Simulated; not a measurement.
# Cu2P2Na3K, PBE: a self-consistent calculation at fixed positions

Program: an electronic-structure code (development build), plane waves with its own PAW datasets. The cell is a crystal's, with a point defect. It was generated, and needn't be a real material.

## Input

Lengths are in Å, energies in eV and positions fractional. Keys for the starting density, mixing and convergence are left out.

```yaml
crystal:
  lattice:
    - [4.371703, 3.512956, -0.00419]
    - [4.379072, -3.52211, 0.026245]
    - [-0.013482, 0.02311, -5.410615]
  atoms:
    - { symbol: Cu, position: [0.519561, 0.466625, 0.001545] }
    - { symbol: Cu, position: [0.525519, 0.48031, 0.476387] }
    - { symbol: P, position: [0.232031, 0.767968, 0.738683] }
    - { symbol: P, position: [0.773399, 0.240602, 0.285053] }
    - { symbol: Na, position: [0.66834, 0.988164, 0.796236] }
    - { symbol: Na, position: [0.303617, 0.04727, 0.278838] }
    - { symbol: Na, position: [0.98324, 0.660483, 0.214341] }
    - { symbol: K, position: [0.040314, 0.31073, 0.746961] }
kpoints:
  mp_grid: { grid: [4, 4, 4], shift: [0.5, 0.5, 0.0] }
magnetization:
  spin_polarized: false
scf:
  occupations: { method: fermi_dirac }
  lower_state_search: "off"
hamiltonian:
  pseudopotentials: { kind: paw }
  xc: pbe
basis:
  ecutwfc: 420
```

## Result

- Free energy: -20760.5063 eV per cell, -2595.0633 eV per atom (its zero depends on the PAW datasets)
- Energy extrapolated to zero smearing: -20760.5056 eV per cell
- Valence electrons: 84
- k-points at the start of the run: 32
- Spin: not polarised

Electrons near each atom are the smooth valence density's integral over a sphere (radii in Å: Cu 1.40, P 1.39, Na 1.40, K 1.40). The spheres may overlap, only waves up to 11 Å⁻¹ are summed, and the values aren't ionic charges.

| Atom | Electrons |
|---|---|
| Cu 1 | 18.50 |
| Cu 2 | 18.81 |
| P 3 | 4.40 |
| P 4 | 4.89 |
| Na 5 | 8.29 |
| Na 6 | 8.28 |
| Na 7 | 8.29 |
| K 8 | 7.96 |

Long-wave Fourier components of the smooth valence density, as its integral over the cell times exp(-iG·r), in electrons:

| h k l | d, Å | Re | Im |
|---|---|---|---|
| 0 1 0 | 5.488 | -25.0 | -7.52 |
| 1 0 0 | 5.477 | -25.0 | 3.30 |
| 0 0 1 | 5.410 | 1.54 | -3.31 |
| 1 1 0 | 4.375 | 22.4 | 1.38 |
| 0 1 -1 | 3.872 | -3.14 | -3.26 |
| 1 0 1 | 3.856 | -4.03 | 2.47 |
| 1 0 -1 | 3.842 | 5.10 | 2.04 |
| 0 1 1 | 3.834 | 3.17 | 5.33 |
| 1 -1 0 | 3.517 | 17.5 | -10.8 |
| 1 1 -1 | 3.410 | -0.26 | 7.06 |
| 1 1 1 | 3.394 | -3.28 | 4.76 |
| 1 -1 1 | 2.961 | -23.8 | -1.69 |
| 1 -1 -1 | 2.938 | 21.8 | 3.20 |
| 0 2 0 | 2.744 | 29.0 | 4.12 |

This state isn't known to be the ground state.
